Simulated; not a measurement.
# P9Gd2, PBE: a self-consistent calculation at fixed positions

Program: an electronic-structure code (development build), plane waves with its own PAW datasets. The cell is a crystal's, with a point defect. It was generated, and needn't be a real material.

## Input

Lengths are in Å, energies in eV and positions fractional. Keys for the starting density, mixing and convergence are left out.

```yaml
crystal:
  lattice:
    - [4.889866, -0.116856, -0.045928]
    - [-0.223989, 9.393925, -0.065357]
    - [-1.209395, -0.008529, 5.150677]
  atoms:
    - { symbol: P, position: [0.284147, 0.25716, 0.897022] }
    - { symbol: P, position: [0.73019, 0.749941, 0.134103] }
    - { symbol: P, position: [0.392257, 0.582788, 0.028151] }
    - { symbol: P, position: [0.615623, 0.092905, 0.966833] }
    - { symbol: P, position: [0.605965, 0.414104, 0.95291] }
    - { symbol: P, position: [0.363375, 0.914974, 0.038994] }
    - { symbol: P, position: [0.303439, 0.53184, 0.416492] }
    - { symbol: P, position: [0.722152, 0.03277, 0.608876] }
    - { symbol: P, position: [0.269691, 0.979344, 0.404071] }
    - { symbol: Gd, position: [0.018435, 0.257251, 0.358109] }
    - { symbol: Gd, position: [0.99476, 0.746606, 0.646994] }
kpoints:
  mp_grid: { grid: [4, 2, 4], shift: [0.5, 0.5, 0.0] }
magnetization:
  spin_polarized: false
scf:
  occupations: { method: fermi_dirac }
  lower_state_search: "off"
hamiltonian:
  pseudopotentials: { kind: paw }
  xc: pbe
basis:
  ecutwfc: 420
```

## Result

- Free energy: -25455.5782 eV per cell, -2314.1435 eV per atom (its zero depends on the PAW datasets)
- Energy extrapolated to zero smearing: -25454.7147 eV per cell
- Valence electrons: 81
- k-points at the start of the run: 16
- Spin: not polarised

Electrons near each atom are the smooth valence density's integral over a sphere (radii in Å: P 1.39, Gd 1.40). The spheres may overlap, only waves up to 11 Å⁻¹ are summed, and the values aren't ionic charges.

| Atom | Electrons |
|---|---|
| P 1 | 4.81 |
| P 2 | 4.60 |
| P 3 | 5.03 |
| P 4 | 4.97 |
| P 5 | 4.92 |
| P 6 | 4.87 |
| P 7 | 4.40 |
| P 8 | 4.68 |
| P 9 | 4.69 |
| Gd 10 | 15.84 |
| Gd 11 | 15.84 |

Long-wave Fourier components of the smooth valence density, as its integral over the cell times exp(-iG·r), in electrons:

| h k l | d, Å | Re | Im |
|---|---|---|---|
| 0 1 0 | 9.385 | 3.01 | 0.33 |
| 0 0 1 | 5.139 | -7.78 | -1.54 |
| 1 0 0 | 4.745 | 15.0 | -4.69 |
| 0 2 0 | 4.693 | -19.1 | -0.86 |
| 0 1 -1 | 4.535 | 12.9 | -2.21 |
| 0 1 1 | 4.480 | -16.8 | 0.87 |
| 1 -1 0 | 4.322 | 2.05 | 2.28 |
| 1 1 0 | 4.152 | -2.36 | 3.18 |
| 1 0 -1 | 3.992 | -18.9 | 2.34 |
| 1 -1 -1 | 3.714 | -18.1 | -1.71 |
| 1 1 -1 | 3.634 | 23.0 | -2.35 |
| 0 2 -1 | 3.491 | 8.31 | 1.67 |
| 0 2 1 | 3.440 | 11.1 | -0.17 |
| 1 -2 0 | 3.423 | -28.3 | -2.54 |

This state isn't known to be the ground state.
